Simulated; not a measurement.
# Cl12Au4, BLYP: a self-consistent calculation at fixed positions

Program: an electronic-structure code (development build), plane waves with its own PAW datasets. The cell is a known structure type with other elements put in, at an estimated volume. It was generated, and needn't be a real material.

## Input

Lengths are in Å, energies in eV and positions fractional. Keys for the starting density, mixing and convergence are left out.

```yaml
crystal:
  lattice:
    - [-3.536019, 4.991129, 0.0]
    - [3.536019, 0.0, 10.592794]
    - [3.536019, 4.991129, 0.0]
  atoms:
    - { symbol: Cl, position: [0.2784, 0.0746, 0.4476] }
    - { symbol: Cl, position: [0.7962, 0.0746, 0.9778] }
    - { symbol: Cl, position: [0.9778, 0.4254, 0.7962] }
    - { symbol: Cl, position: [0.4476, 0.4254, 0.2784] }
    - { symbol: Cl, position: [0.7216, 0.9254, 0.5524] }
    - { symbol: Cl, position: [0.2038, 0.9254, 0.0222] }
    - { symbol: Cl, position: [0.0222, 0.5746, 0.2038] }
    - { symbol: Cl, position: [0.5524, 0.5746, 0.7216] }
    - { symbol: Au, position: [0.04164, 0.08328, 0.20836] }
    - { symbol: Au, position: [0.20836, 0.41672, 0.04164] }
    - { symbol: Au, position: [0.95836, 0.91672, 0.79164] }
    - { symbol: Au, position: [0.79164, 0.58328, 0.95836] }
    - { symbol: Cl, position: [0.3445, 0.25, 0.9055] }
    - { symbol: Cl, position: [0.9055, 0.25, 0.3445] }
    - { symbol: Cl, position: [0.6555, 0.75, 0.0945] }
    - { symbol: Cl, position: [0.0945, 0.75, 0.6555] }
kpoints:
  mp_grid: { grid: [3, 2, 3], shift: [0.5, 0.5, 0.5] }
magnetization:
  spin_polarized: false
scf:
  occupations: { method: fermi_dirac }
  lower_state_search: "off"
hamiltonian:
  pseudopotentials: { kind: paw }
  xc: blyp
basis:
  ecutwfc: 420
```

## Result

- Free energy: -65716.9944 eV per cell, -4107.3122 eV per atom (its zero depends on the PAW datasets)
- Energy extrapolated to zero smearing: -65716.6255 eV per cell
- Valence electrons: 160
- k-points at the start of the run: 6
- Spin: not polarised

Electrons near each atom are the smooth valence density's integral over a sphere (radii in Å: Cl 1.28, Au 1.40). The spheres may overlap, only waves up to 11 Å⁻¹ are summed, and the values aren't ionic charges.

| Atom | Electrons |
|---|---|
| Cl 1 | 6.23 |
| Cl 2 | 6.23 |
| Cl 3 | 6.23 |
| Cl 4 | 6.23 |
| Cl 5 | 6.23 |
| Cl 6 | 6.23 |
| Cl 7 | 6.23 |
| Cl 8 | 6.23 |
| Au 9 | 18.03 |
| Au 10 | 18.03 |
| Au 11 | 18.03 |
| Au 12 | 18.03 |
| Cl 13 | 6.29 |
| Cl 14 | 6.29 |
| Cl 15 | 6.29 |
| Cl 16 | 6.29 |

Long-wave Fourier components of the smooth valence density, as its integral over the cell times exp(-iG·r), in electrons:

| h k l | d, Å | Re | Im |
|---|---|---|---|
| 0 0 1 | 5.568 | 44.3 | 0.00 |
| 0 1 1 | 5.568 | -44.3 | 0.00 |
| 1 0 0 | 5.568 | 44.3 | 0.00 |
| 1 -1 0 | 5.568 | 44.3 | 0.00 |
| 0 2 0 | 5.296 | 35.7 | 0.00 |
| 1 -1 1 | 4.515 | 31.9 | 0.00 |
| 1 1 1 | 4.515 | -31.9 | 0.00 |
| 0 1 -1 | 4.468 | 3.05 | 0.00 |
| 0 2 1 | 4.468 | -3.05 | 0.00 |
| 1 1 0 | 4.468 | -3.05 | 0.00 |
| 1 -2 0 | 4.468 | -3.05 | 0.00 |
| 0 2 -1 | 3.415 | 30.8 | 0.00 |
| 0 3 1 | 3.415 | -30.8 | 0.00 |
| 1 2 0 | 3.415 | 30.8 | 0.00 |

This state isn't known to be the ground state.
